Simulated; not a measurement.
# IrLa2In8, a composed functional: a self-consistent calculation at fixed positions

Program: an electronic-structure code (development build), plane waves with its own PAW datasets. The cell matches entry 4000240 of the Crystallography Open Database, at 0.976 times its volume per atom.

## Input

Lengths are in Å, energies in eV and positions fractional. Keys for the starting density, mixing and convergence are left out.

```yaml
crystal:
  lattice:
    - [4.66796809, 0.0, 0.0]
    - [0.0, 4.66796809, 0.0]
    - [0.0, 0.0, 12.2124996]
  atoms:
    - { symbol: Ir, position: [0.0, 0.0, 0.5] }
    - { symbol: La, position: [0.0, 0.0, 0.80526] }
    - { symbol: La, position: [0.0, 0.0, 0.19474] }
    - { symbol: In, position: [0.5, 0.0, 0.0] }
    - { symbol: In, position: [0.0, 0.5, 0.0] }
    - { symbol: In, position: [0.0, 0.5, 0.61836] }
    - { symbol: In, position: [0.5, 0.0, 0.61836] }
    - { symbol: In, position: [0.0, 0.5, 0.38164] }
    - { symbol: In, position: [0.5, 0.0, 0.38164] }
    - { symbol: In, position: [0.5, 0.5, 0.80366] }
    - { symbol: In, position: [0.5, 0.5, 0.19634] }
kpoints:
  mp_grid: { grid: [4, 4, 2], shift: [0.5, 0.5, 0.0] }
magnetization:
  spin_polarized: false
scf:
  occupations: { method: cold, width: 0.1113 }
  lower_state_search: "off"
hamiltonian:
  pseudopotentials: { kind: paw }
  xc: { exchange: r2scan, correlation: pbesol }
basis:
  ecutwfc: 500
```

## Result

- Free energy: -69483.4537 eV per cell, -6316.6776 eV per atom (its zero depends on the PAW datasets)
- Energy extrapolated to zero smearing: -69483.4515 eV per cell
- Valence electrons: 143
- k-points at the start of the run: 6
- Spin: not polarised

Electrons near each atom are the smooth valence density's integral over a sphere (radii in Å: Ir 1.40, La 1.40, In 1.40). The spheres may overlap, only waves up to 11 Å⁻¹ are summed, and the values aren't ionic charges.

| Atom | Electrons |
|---|---|
| Ir 1 | 16.10 |
| La 2 | 8.30 |
| La 3 | 8.30 |
| In 4 | 11.45 |
| In 5 | 11.45 |
| In 6 | 11.56 |
| In 7 | 11.56 |
| In 8 | 11.56 |
| In 9 | 11.56 |
| In 10 | 11.49 |
| In 11 | 11.49 |

Long-wave Fourier components of the smooth valence density, as its integral over the cell times exp(-iG·r), in electrons:

| h k l | d, Å | Re | Im |
|---|---|---|---|
| 0 0 1 | 12.213 | -13.0 | 0.00 |
| 0 0 2 | 6.106 | 10.6 | 0.00 |
| 0 1 0 | 4.668 | 7.32 | 0.00 |
| 1 0 0 | 4.668 | 7.32 | 0.00 |
| 0 1 1 | 4.360 | -15.3 | 0.00 |
| 0 1 -1 | 4.360 | -15.3 | 0.00 |
| 1 0 1 | 4.360 | -15.3 | 0.00 |
| 1 0 -1 | 4.360 | -15.3 | 0.00 |
| 0 0 3 | 4.071 | 2.70 | 0.00 |
| 0 1 2 | 3.708 | 17.6 | 0.00 |
| 0 1 -2 | 3.708 | 17.6 | 0.00 |
| 1 0 2 | 3.708 | 17.6 | 0.00 |
| 1 0 -2 | 3.708 | 17.6 | 0.00 |
| 1 1 0 | 3.301 | -12.7 | 0.00 |

This state isn't known to be the ground state.
